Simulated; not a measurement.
# Rh2V2, PBE with spin-orbit coupling: a self-consistent calculation at fixed positions

Program: an electronic-structure code (development build), plane waves with its own PAW datasets. The cell is a known structure type with other elements put in, at an estimated volume. It was generated, and needn't be a real material.

## Input

Lengths are in Å, energies in eV and positions fractional. Keys for the starting density, mixing and convergence are left out.

```yaml
crystal:
  lattice:
    - [2.841023, 3.314445, 0.0]
    - [2.841023, -3.314445, 0.0]
    - [0.0, 0.0, -2.743395]
  atoms:
    - { symbol: Rh, position: [0.22, 0.78, 0.5] }
    - { symbol: Rh, position: [0.78, 0.22, 0.5] }
    - { symbol: V, position: [0.28, 0.28, 0.0] }
    - { symbol: V, position: [0.72, 0.72, 0.0] }
kpoints:
  mp_grid: { grid: [4, 4, 7], shift: [0.5, 0.5, 0.0] }
magnetization:
  noncollinear: true
  spin_orbit: true
scf:
  occupations: { method: fermi_dirac }
hamiltonian:
  pseudopotentials: { kind: paw_fr }
  xc: pbe
basis:
  ecutwfc: 420
```

## Result

- Free energy: -18635.7872 eV per cell, -4658.9468 eV per atom (its zero depends on the PAW datasets)
- Energy extrapolated to zero smearing: -18635.7220 eV per cell
- Valence electrons: 60
- k-points at the start of the run: 24
- Spin: spinor wavefunctions, with every site's spin moment under 0.01 μB

Electrons near each atom are the smooth valence density's integral over a sphere (radii in Å: Rh 1.40, V 1.40). The spheres may overlap, only waves up to 11 Å⁻¹ are summed, and the values aren't ionic charges.

| Atom | Electrons |
|---|---|
| Rh 1 | 16.64 |
| Rh 2 | 16.64 |
| V 3 | 12.65 |
| V 4 | 12.65 |

Long-wave Fourier components of the smooth valence density, as the integral over the cell of the density times exp(-iG·r), in electrons:

| h k l | d, Å | Re | Im |
|---|---|---|---|
| 0 1 0 | 4.314 | 1.15 | 0.00 |
| 1 0 0 | 4.314 | 1.15 | 0.00 |
| 1 -1 0 | 3.314 | -3.57 | 0.00 |
| 1 1 0 | 2.841 | 5.56 | 0.00 |
| 0 0 1 | 2.743 | -4.15 | 0.00 |
| 0 1 1 | 2.315 | -5.55 | 0.00 |
| 0 1 -1 | 2.315 | -5.55 | 0.00 |
| 1 0 1 | 2.315 | -5.55 | 0.00 |
| 1 0 -1 | 2.315 | -5.55 | 0.00 |
| 0 2 0 | 2.157 | -25.2 | 0.00 |
| 2 0 0 | 2.157 | -25.2 | 0.00 |
| 1 -1 1 | 2.113 | 25.5 | 0.00 |
| 1 -1 -1 | 2.113 | 25.5 | 0.00 |
| 1 -2 0 | 2.059 | -9.64 | 0.00 |

This state isn't known to be the ground state.
